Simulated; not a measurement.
# Cr2O4Cu2, r2SCAN +U: a self-consistent calculation at fixed positions

Program: an electronic-structure code (development build), plane waves with its own PAW datasets. The cell is a known structure type with other elements put in, at an estimated volume. It was generated, and needn't be a real material.

## Input

Lengths are in Å, energies in eV and positions fractional. Keys for the starting density, mixing and convergence are left out.

```yaml
crystal:
  lattice:
    - [1.59563348, 2.76371537, 0.0]
    - [-1.59563348, 2.76371537, 0.0]
    - [0.0, 0.0, 10.28344401]
  atoms:
    - { symbol: Cr, position: [0.0, 0.0, 0.0], spin: 3.0 }
    - { symbol: Cr, position: [0.0, 0.0, 0.5], spin: 3.0 }
    - { symbol: O, position: [0.3333, 0.3334, 0.0905] }
    - { symbol: O, position: [0.6666, 0.6667, 0.5905] }
    - { symbol: O, position: [0.3333, 0.3334, 0.4095] }
    - { symbol: O, position: [0.6667, 0.6667, 0.9095] }
    - { symbol: Cu, position: [0.3333, 0.3334, 0.25], spin: 1.0 }
    - { symbol: Cu, position: [0.6666, 0.6667, 0.75], spin: 1.0 }
kpoints:
  mp_grid: { grid: [6, 6, 2], shift: [0.0, 0.0, 0.0] }
magnetization:
  spin_polarized: true
scf:
  occupations: { method: fermi_dirac, width: 0.0354 }
hamiltonian:
  pseudopotentials: { kind: paw }
  xc: r2scan
  hubbard:
    projectors: all-electron-ortho-atomic
    sites:
      - { species: Cr, l: d, u_eff: 4.22 }
      - { species: Cu, l: d, u_eff: 1.93 }
basis:
  ecutwfc: 500
```

## Result

- Free energy: -22298.7607 eV per cell, -2787.3451 eV per atom (its zero depends on the PAW datasets)
- Energy extrapolated to zero smearing: -22298.7607 eV per cell
- Valence electrons: 90
- k-points at the start of the run: 40
- Spin: collinear
- Total spin moment of the cell: about 6.0 μB

Electrons near each atom are the smooth valence density's integral over a sphere (radii in Å: Cr 1.40, O 0.95, Cu 1.40). The spheres may overlap, only waves up to 11 Å⁻¹ are summed, and the values aren't ionic charges. The spin moments are the program's own, from other spheres that don't overlap.

| Atom | Electrons | Spin moment, μB |
|---|---|---|
| Cr 1 | 13.53 | 2.66 |
| Cr 2 | 13.53 | 2.66 |
| O 3 | 5.91 | -0.07 |
| O 4 | 5.90 | -0.07 |
| O 5 | 5.90 | -0.07 |
| O 6 | 5.91 | -0.07 |
| Cu 7 | 20.36 | -0.04 |
| Cu 8 | 20.36 | -0.04 |

Long-wave Fourier components of the smooth valence density, as its integral over the cell times exp(-iG·r), in electrons:

| h k l | d, Å | Re | Im |
|---|---|---|---|
| 0 0 2 | 5.142 | -1.56 | 0.00 |
| 0 1 0 | 2.764 | -5.04 | 0.01 |
| 1 0 0 | 2.764 | -5.04 | -0.01 |
| 1 1 0 | 2.764 | -5.03 | 0.00 |
| 0 1 1 | 2.669 | -31.5 | 0.01 |
| 0 1 -1 | 2.669 | 31.5 | -0.01 |
| 1 0 1 | 2.669 | -31.5 | -0.01 |
| 1 0 -1 | 2.669 | 31.5 | 0.01 |
| 1 1 1 | 2.669 | 31.5 | 0.00 |
| 1 1 -1 | 2.669 | -31.5 | 0.00 |
| 0 0 4 | 2.571 | 33.4 | 0.00 |
| 0 1 2 | 2.434 | 25.7 | 0.00 |
| 0 1 -2 | 2.434 | 25.7 | 0.00 |
| 1 0 2 | 2.434 | 25.7 | 0.01 |

This state isn't known to be the ground state.
